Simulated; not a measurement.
# Fe2Se2, a composed functional: a self-consistent calculation at fixed positions

Program: an electronic-structure code (development build), plane waves with its own PAW datasets. The cell is a known structure type with other elements put in, at an estimated volume. It was generated, and needn't be a real material.

## Input

Lengths are in Å, energies in eV and positions fractional. Keys for the starting density, mixing and convergence are left out.

```yaml
crystal:
  lattice:
    - [1.71533, 2.971035, 0.0]
    - [-1.71533, 2.971035, 0.0]
    - [0.0, 0.0, 5.995704]
  atoms:
    - { symbol: Fe, position: [0.0, 0.0, 0.0], spin: -4.0 }
    - { symbol: Fe, position: [0.0, 0.0, 0.5], spin: 4.0 }
    - { symbol: Se, position: [0.33333, 0.33334, 0.25] }
    - { symbol: Se, position: [0.66666, 0.66667, 0.75] }
kpoints:
  mp_grid: { grid: [6, 6, 3], shift: [0.0, 0.0, 0.5] }
magnetization:
  spin_polarized: true
scf:
  occupations: { method: fermi_dirac }
hamiltonian:
  pseudopotentials: { kind: paw }
  xc: { exchange: r2scan, correlation: pbesol }
basis:
  ecutwfc: 500
```

## Result

- Free energy: -19948.8764 eV per cell, -4987.2191 eV per atom (its zero depends on the PAW datasets)
- Energy extrapolated to zero smearing: -19948.8375 eV per cell
- Valence electrons: 64
- k-points at the start of the run: 56 (the crystal's symmetry wasn't imposed)
- Spin: collinear
- Total spin moment of the cell: about 0.0 μB

Electrons near each atom are the smooth valence density's integral over a sphere (radii in Å: Fe 1.40, Se 1.40). The spheres may overlap, only waves up to 11 Å⁻¹ are summed, and the values aren't ionic charges. The spin moments are the program's own, from other spheres that don't overlap.

| Atom | Electrons | Spin moment, μB |
|---|---|---|
| Fe 1 | 15.63 | -3.08 |
| Fe 2 | 15.63 | 3.08 |
| Se 3 | 15.47 | 0.00 |
| Se 4 | 15.47 | 0.00 |

Long-wave Fourier components of the smooth valence density, as its integral over the cell times exp(-iG·r), in electrons:

| h k l | d, Å | Re | Im |
|---|---|---|---|
| 0 0 2 | 2.998 | 0.94 | 0.00 |
| 0 1 0 | 2.971 | 11.8 | 0.00 |
| 1 0 0 | 2.971 | 11.8 | 0.00 |
| 1 1 0 | 2.971 | 11.8 | 0.00 |
| 0 1 1 | 2.662 | -17.4 | 0.00 |
| 0 1 -1 | 2.662 | 17.4 | 0.00 |
| 1 0 1 | 2.662 | -17.4 | 0.00 |
| 1 0 -1 | 2.662 | 17.4 | 0.00 |
| 1 1 1 | 2.662 | 17.4 | 0.00 |
| 1 1 -1 | 2.662 | -17.4 | 0.00 |
| 0 1 2 | 2.110 | 26.0 | 0.00 |
| 0 1 -2 | 2.110 | 26.0 | 0.00 |
| 1 0 2 | 2.110 | 26.0 | 0.00 |
| 1 0 -2 | 2.110 | 26.0 | 0.00 |

This state isn't known to be the ground state.
